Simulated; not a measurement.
# Ru2F6, PBE +U: a self-consistent calculation at fixed positions

Program: an electronic-structure code (development build), plane waves with its own PAW datasets. The cell is a known structure type with other elements put in, at an estimated volume. It was generated, and needn't be a real material.

## Input

Lengths are in Å, energies in eV and positions fractional. Keys for the starting density, mixing and convergence are left out.

```yaml
crystal:
  lattice:
    - [4.00585096, 0.0, 0.0]
    - [0.0, 4.00585096, 0.0]
    - [0.0, 0.0, 8.01170193]
  atoms:
    - { symbol: Ru, position: [0.0, 0.0, 0.0], spin: 5.0 }
    - { symbol: Ru, position: [0.0, 0.0, 0.5], spin: 5.0 }
    - { symbol: F, position: [0.5, 0.0, 0.0] }
    - { symbol: F, position: [0.5, 0.0, 0.5] }
    - { symbol: F, position: [0.0, 0.5, 0.0] }
    - { symbol: F, position: [0.0, 0.5, 0.5] }
    - { symbol: F, position: [0.0, 0.0, 0.25] }
    - { symbol: F, position: [0.0, 0.0, 0.75] }
kpoints:
  mp_grid: { grid: [5, 5, 3], shift: [0.0, 0.0, 0.5] }
magnetization:
  spin_polarized: true
scf:
  occupations: { method: fermi_dirac }
hamiltonian:
  pseudopotentials: { kind: paw }
  xc: pbe
  hubbard:
    projectors: all-electron-ortho-atomic
    sites: [{ species: Ru, l: d, u_eff: 1.21 }]
basis:
  ecutwfc: 420
```

## Result

- Free energy: -16600.9712 eV per cell, -2075.1214 eV per atom (its zero depends on the PAW datasets)
- Energy extrapolated to zero smearing: -16600.8774 eV per cell
- Valence electrons: 74
- k-points at the start of the run: 12
- Spin: collinear
- Total spin moment of the cell: about 2.3 μB

Electrons near each atom are the smooth valence density's integral over a sphere (radii in Å: Ru 1.40, F 0.96). The spheres may overlap, only waves up to 11 Å⁻¹ are summed, and the values aren't ionic charges. The spin moments are the program's own, from other spheres that don't overlap.

| Atom | Electrons | Spin moment, μB |
|---|---|---|
| Ru 1 | 15.24 | 0.71 |
| Ru 2 | 15.24 | 0.71 |
| F 3 | 6.72 | 0.07 |
| F 4 | 6.72 | 0.07 |
| F 5 | 6.72 | 0.07 |
| F 6 | 6.72 | 0.07 |
| F 7 | 6.72 | 0.07 |
| F 8 | 6.72 | 0.07 |

Long-wave Fourier components of the smooth valence density, as its integral over the cell times exp(-iG·r), in electrons:

| h k l | d, Å | Re | Im |
|---|---|---|---|
| 0 0 2 | 4.006 | 35.2 | 0.00 |
| 0 1 0 | 4.006 | 35.2 | 0.00 |
| 1 0 0 | 4.006 | 35.2 | 0.00 |
| 0 1 2 | 2.833 | 7.40 | 0.00 |
| 0 1 -2 | 2.833 | 7.40 | 0.00 |
| 1 0 2 | 2.833 | 7.40 | 0.00 |
| 1 0 -2 | 2.833 | 7.40 | 0.00 |
| 1 1 0 | 2.833 | 7.40 | 0.00 |
| 1 -1 0 | 2.833 | 7.40 | 0.00 |
| 1 1 2 | 2.313 | -12.9 | 0.00 |
| 1 1 -2 | 2.313 | -12.9 | 0.00 |
| 1 -1 2 | 2.313 | -12.9 | 0.00 |
| 1 -1 -2 | 2.313 | -12.9 | 0.00 |
| 0 0 4 | 2.003 | 35.4 | 0.00 |

This state isn't known to be the ground state.
